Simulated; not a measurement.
# Pd2K2Te2, PBE with spin-orbit coupling: a self-consistent calculation at fixed positions

Program: an electronic-structure code (development build), plane waves with its own PAW datasets. The cell is a known structure type with other elements put in, then strained and with its atoms displaced. It was generated, and needn't be a real material.

## Input

Lengths are in Å, energies in eV and positions fractional. Keys for the starting density, mixing and convergence are left out.

```yaml
crystal:
  lattice:
    - [2.22105, 3.816819, 0.008733]
    - [-2.221313, 3.81697, 0.018753]
    - [-0.021015, 0.033283, 9.318022]
  atoms:
    - { symbol: Pd, position: [0.317888, 0.311077, 0.24782] }
    - { symbol: Pd, position: [0.706332, 0.594677, 0.741384] }
    - { symbol: K, position: [0.059066, 0.966337, 0.00075] }
    - { symbol: K, position: [0.018826, 0.989779, 0.476238] }
    - { symbol: Te, position: [0.33292, 0.350541, 0.756106] }
    - { symbol: Te, position: [0.697308, 0.663736, 0.259535] }
kpoints:
  mp_grid: { grid: [5, 5, 2], shift: [0.5, 0.0, 0.5] }
magnetization:
  noncollinear: true
  spin_orbit: true
scf:
  occupations: { method: cold, width: 0.1506 }
hamiltonian:
  pseudopotentials: { kind: paw_fr }
  xc: pbe
basis:
  ecutwfc: 420
```

## Result

- Free energy: -30993.1361 eV per cell, -5165.5227 eV per atom (its zero depends on the PAW datasets)
- Energy extrapolated to zero smearing: -30993.1319 eV per cell
- Valence electrons: 86
- k-points at the start of the run: 25
- Spin: spinor wavefunctions, with every site's spin moment under 0.01 μB

Electrons near each atom are the smooth valence density's integral over a sphere (radii in Å: Pd 1.40, K 1.40, Te 1.40). The spheres may overlap, only waves up to 11 Å⁻¹ are summed, and the values aren't ionic charges.

| Atom | Electrons |
|---|---|
| Pd 1 | 17.49 |
| Pd 2 | 17.49 |
| K 3 | 7.89 |
| K 4 | 7.90 |
| Te 5 | 14.37 |
| Te 6 | 14.38 |

Long-wave Fourier components of the smooth valence density, as its integral over the cell times exp(-iG·r), in electrons:

| h k l | d, Å | Re | Im |
|---|---|---|---|
| 0 0 1 | 9.318 | -0.93 | -1.29 |
| 0 0 2 | 4.659 | -41.3 | 2.38 |
| 0 1 0 | 3.840 | -17.0 | -2.81 |
| 1 0 0 | 3.839 | -6.94 | -1.33 |
| 1 1 0 | 3.817 | -13.5 | -2.75 |
| 0 1 1 | 3.559 | -1.02 | -8.24 |
| 1 0 -1 | 3.550 | 5.06 | -2.38 |
| 1 0 1 | 3.550 | -5.40 | -4.10 |
| 1 1 1 | 3.541 | 4.19 | 7.65 |
| 0 1 -1 | 3.541 | 2.14 | 7.00 |
| 1 1 -1 | 3.523 | -3.52 | -5.51 |
| 0 0 3 | 3.106 | 2.55 | -2.27 |
| 0 1 2 | 2.974 | 33.7 | 6.81 |
| 1 0 -2 | 2.963 | 24.2 | -4.74 |

This state isn't known to be the ground state.
